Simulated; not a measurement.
# PdF5Cu, PBE +U: a self-consistent calculation at fixed positions

Program: an electronic-structure code (development build), plane waves with its own PAW datasets. The cell is a known structure type with other elements put in, then strained and with its atoms displaced. It was generated, and needn't be a real material.

## Input

Lengths are in Å, energies in eV and positions fractional. Keys for the starting density, mixing and convergence are left out.

```yaml
crystal:
  lattice:
    - [5.333195, 0.005956, 0.005681]
    - [0.036329, 4.778177, 0.008156]
    - [-0.542116, -1.067126, 3.380488]
  atoms:
    - { symbol: Pd, position: [0.007528, 0.020821, 0.004251], spin: 1, spin_axis: [0.33267, -0.28325, 0.8995] }
    - { symbol: F, position: [0.123891, 0.251644, 0.76616] }
    - { symbol: F, position: [0.855548, 0.7156, 0.205082] }
    - { symbol: F, position: [0.515439, 0.506376, 0.467532] }
    - { symbol: F, position: [0.676275, 0.112762, 0.893368] }
    - { symbol: F, position: [0.27746, 0.865235, 0.115571] }
    - { symbol: Cu, position: [0.452583, 0.489076, 0.979367], spin: 1, spin_axis: [0.55024, 0.25192, -0.7961] }
kpoints:
  mp_grid: { grid: [4, 4, 5], shift: [0.5, 0.5, 0.5] }
magnetization:
  noncollinear: true
  spin_orbit: false
scf:
  occupations: { method: fermi_dirac }
hamiltonian:
  pseudopotentials: { kind: paw }
  xc: pbe
  hubbard:
    projectors: all-electron-ortho-atomic
    sites: [{ species: Cu, l: d, u_eff: 4.52 }]
basis:
  ecutwfc: 420
```

## Result

- Free energy: -17631.7564 eV per cell, -2518.8223 eV per atom (its zero depends on the PAW datasets)
- Energy extrapolated to zero smearing: -17631.6834 eV per cell
- Valence electrons: 72
- k-points at the start of the run: 80
- Spin: spinor wavefunctions
- Total spin moment of the cell: about (1.3, 0.4, -1.4) μB

Electrons near each atom are the smooth valence density's integral over a sphere (radii in Å: Pd 1.40, F 0.96, Cu 1.40). The spheres may overlap, only waves up to 11 Å⁻¹ are summed, and the values aren't ionic charges. The spin moments are the program's own, under a smooth weight round each atom that overlaps its neighbours', so an atom can show some of a neighbour's spin and they needn't add up to the total.

| Atom | Electrons | Spin moment (x, y, z), μB |
|---|---|---|
| Pd 1 | 18.80 | 0.39, 0.12, -0.39 |
| F 2 | 6.82 | 0.12, 0.04, -0.12 |
| F 3 | 6.64 | 0.07, 0.02, -0.07 |
| F 4 | 6.80 | 0.16, 0.05, -0.17 |
| F 5 | 6.74 | 0.12, 0.04, -0.12 |
| F 6 | 6.91 | 0.15, 0.05, -0.15 |
| Cu 7 | 19.21 | 0.54, 0.18, -0.56 |

Eigenvalues of the Hubbard occupation matrices (spin and orbital together):

- Cu 7 3d: 0.27 0.98 0.99 0.99 0.99 0.99 0.99 0.99 0.99 1.00

Long-wave Fourier components of the smooth valence density, as its integral over the cell times exp(-iG·r), in electrons:

| h k l | d, Å | Re | Im |
|---|---|---|---|
| 1 0 0 | 5.269 | -2.97 | -4.95 |
| 0 1 0 | 4.559 | -0.94 | -2.22 |
| 1 -1 0 | 3.514 | 30.8 | 3.07 |
| 1 1 0 | 3.384 | 27.6 | 1.98 |
| 0 0 1 | 3.383 | 32.5 | 0.34 |
| 0 1 -1 | 3.216 | -7.45 | -1.79 |
| 1 0 -1 | 3.071 | -0.07 | -3.42 |
| 1 1 -1 | 2.905 | 21.5 | 5.19 |
| 1 0 1 | 2.665 | 3.05 | -5.56 |
| 2 0 0 | 2.634 | 17.5 | 3.15 |
| 1 -1 1 | 2.609 | 2.07 | 3.79 |
| 0 1 1 | 2.395 | 19.1 | -1.10 |
| 2 -1 0 | 2.320 | 1.41 | -5.44 |
| 1 -1 -1 | 2.296 | 21.0 | 2.03 |

This state isn't known to be the ground state.
